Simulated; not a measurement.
# C2K2, a composed functional: a self-consistent calculation at fixed positions

Program: an electronic-structure code (development build), plane waves with its own PAW datasets. The cell is strained, with displaced atoms. It was generated, and needn't be a real material.

## Input

Lengths are in Å, energies in eV and positions fractional. Keys for the starting density, mixing and convergence are left out.

```yaml
crystal:
  lattice:
    - [3.892586, 2.36909, -0.037987]
    - [3.810646, -2.23397, 0.086848]
    - [1.000613, -2.07345, -7.487356]
  atoms:
    - { symbol: C, position: [0.209337, 0.525992, 0.744068] }
    - { symbol: C, position: [0.779084, 0.4457, 0.235331] }
    - { symbol: K, position: [0.109804, 0.923861, 0.033031] }
    - { symbol: K, position: [0.513499, 0.973809, 0.50212] }
kpoints:
  mp_grid: { grid: [5, 5, 3], shift: [0.0, 0.0, 0.0] }
magnetization:
  spin_polarized: false
scf:
  occupations: { method: fermi_dirac, width: 0.0102 }
  lower_state_search: "off"
hamiltonian:
  pseudopotentials: { kind: paw }
  xc:
    exchange: { pbe: { weight: 1.0, kappa: 0.995, mu: 0.1554 } }
    correlation: pbesol
basis:
  ecutwfc: 420
```

## Result

- Free energy: -3536.6926 eV per cell, -884.1731 eV per atom (its zero depends on the PAW datasets)
- Energy extrapolated to zero smearing: -3536.6898 eV per cell
- Valence electrons: 26
- k-points at the start of the run: 38
- Spin: not polarised

Electrons near each atom are the smooth valence density's integral over a sphere (radii in Å: C 1.06, K 1.40). The spheres may overlap, only waves up to 11 Å⁻¹ are summed, and the values aren't ionic charges.

| Atom | Electrons |
|---|---|
| C 1 | 3.01 |
| C 2 | 3.04 |
| K 3 | 7.83 |
| K 4 | 7.81 |

Long-wave Fourier components of the smooth valence density, as its integral over the cell times exp(-iG·r), in electrons:

| h k l | d, Å | Re | Im |
|---|---|---|---|
| 0 0 1 | 7.548 | 0.05 | -1.52 |
| 1 0 0 | 3.969 | -0.10 | -3.36 |
| 1 1 0 | 3.818 | 0.08 | -1.76 |
| 0 1 1 | 3.785 | -1.70 | 0.49 |
| 0 0 2 | 3.774 | 5.96 | -3.30 |
| 0 1 0 | 3.750 | 5.87 | 3.25 |
| 1 0 -1 | 3.749 | 5.89 | -3.05 |
| 1 1 1 | 3.599 | 5.89 | -3.00 |
| 1 0 1 | 3.316 | 13.7 | -4.31 |
| 1 1 -1 | 3.242 | 15.5 | 0.76 |
| 0 1 2 | 3.107 | 14.6 | 2.00 |
| 0 1 -1 | 3.050 | -0.11 | 2.35 |
| 1 0 -2 | 2.963 | -1.30 | -0.98 |
| 1 1 2 | 2.876 | -1.28 | -3.18 |

This state isn't known to be the ground state.
